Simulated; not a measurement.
# Y2O2In2, r2SCAN with spin-orbit coupling: a self-consistent calculation at fixed positions

Program: an electronic-structure code (development build), plane waves with its own PAW datasets. The cell is a known structure type with other elements put in, at an estimated volume. It was generated, and needn't be a real material.

## Input

Lengths are in Å, energies in eV and positions fractional. Keys for the starting density, mixing and convergence are left out.

```yaml
crystal:
  lattice:
    - [3.90471, 0.0, 0.0]
    - [0.0, 3.90471, 0.0]
    - [0.0, 0.0, 6.599891]
  atoms:
    - { symbol: "Y", position: [0.0, 0.5, 0.18] }
    - { symbol: "Y", position: [0.5, 0.0, 0.82] }
    - { symbol: O, position: [0.0, 0.0, 0.0] }
    - { symbol: O, position: [0.5, 0.5, 0.0] }
    - { symbol: In, position: [0.0, 0.5, 0.64] }
    - { symbol: In, position: [0.5, 0.0, 0.36] }
kpoints:
  mp_grid: { grid: [5, 5, 3], shift: [0.5, 0.5, 0.0] }
magnetization:
  noncollinear: true
  spin_orbit: true
scf:
  occupations: { method: fermi_dirac }
hamiltonian:
  pseudopotentials: { kind: paw_fr }
  xc: r2scan
basis:
  ecutwfc: 500
```

## Result

- Free energy: -20056.6149 eV per cell, -3342.7691 eV per atom (its zero depends on the PAW datasets)
- Energy extrapolated to zero smearing: -20056.5690 eV per cell
- Valence electrons: 60
- k-points at the start of the run: 12
- Spin: spinor wavefunctions, with every site's spin moment under 0.01 μB

Electrons near each atom are the smooth valence density's integral over a sphere (radii in Å: Y 1.40, O 0.95, In 1.40). The spheres may overlap, only waves up to 11 Å⁻¹ are summed, and the values aren't ionic charges.

| Atom | Electrons |
|---|---|
| Y 1 | 9.07 |
| Y 2 | 9.07 |
| O 3 | 5.75 |
| O 4 | 5.75 |
| In 5 | 11.65 |
| In 6 | 11.65 |

Long-wave Fourier components of the smooth valence density, as its integral over the cell times exp(-iG·r), in electrons:

| h k l | d, Å | Re | Im |
|---|---|---|---|
| 0 0 1 | 6.600 | 4.65 | 0.00 |
| 0 1 1 | 3.361 | 0.00 | -2.10 |
| 0 1 -1 | 3.361 | 0.00 | 2.10 |
| 1 0 1 | 3.361 | 0.00 | 2.10 |
| 1 0 -1 | 3.361 | 0.00 | -2.10 |
| 0 0 2 | 3.300 | -0.79 | 0.00 |
| 1 1 0 | 2.761 | -14.8 | 0.00 |
| 1 -1 0 | 2.761 | -14.8 | 0.00 |
| 1 1 1 | 2.547 | 12.5 | 0.00 |
| 1 1 -1 | 2.547 | 12.5 | 0.00 |
| 1 -1 1 | 2.547 | 12.5 | 0.00 |
| 1 -1 -1 | 2.547 | 12.5 | 0.00 |
| 0 1 2 | 2.520 | 0.00 | 19.0 |
| 0 1 -2 | 2.520 | 0.00 | -19.0 |

This state isn't known to be the ground state.
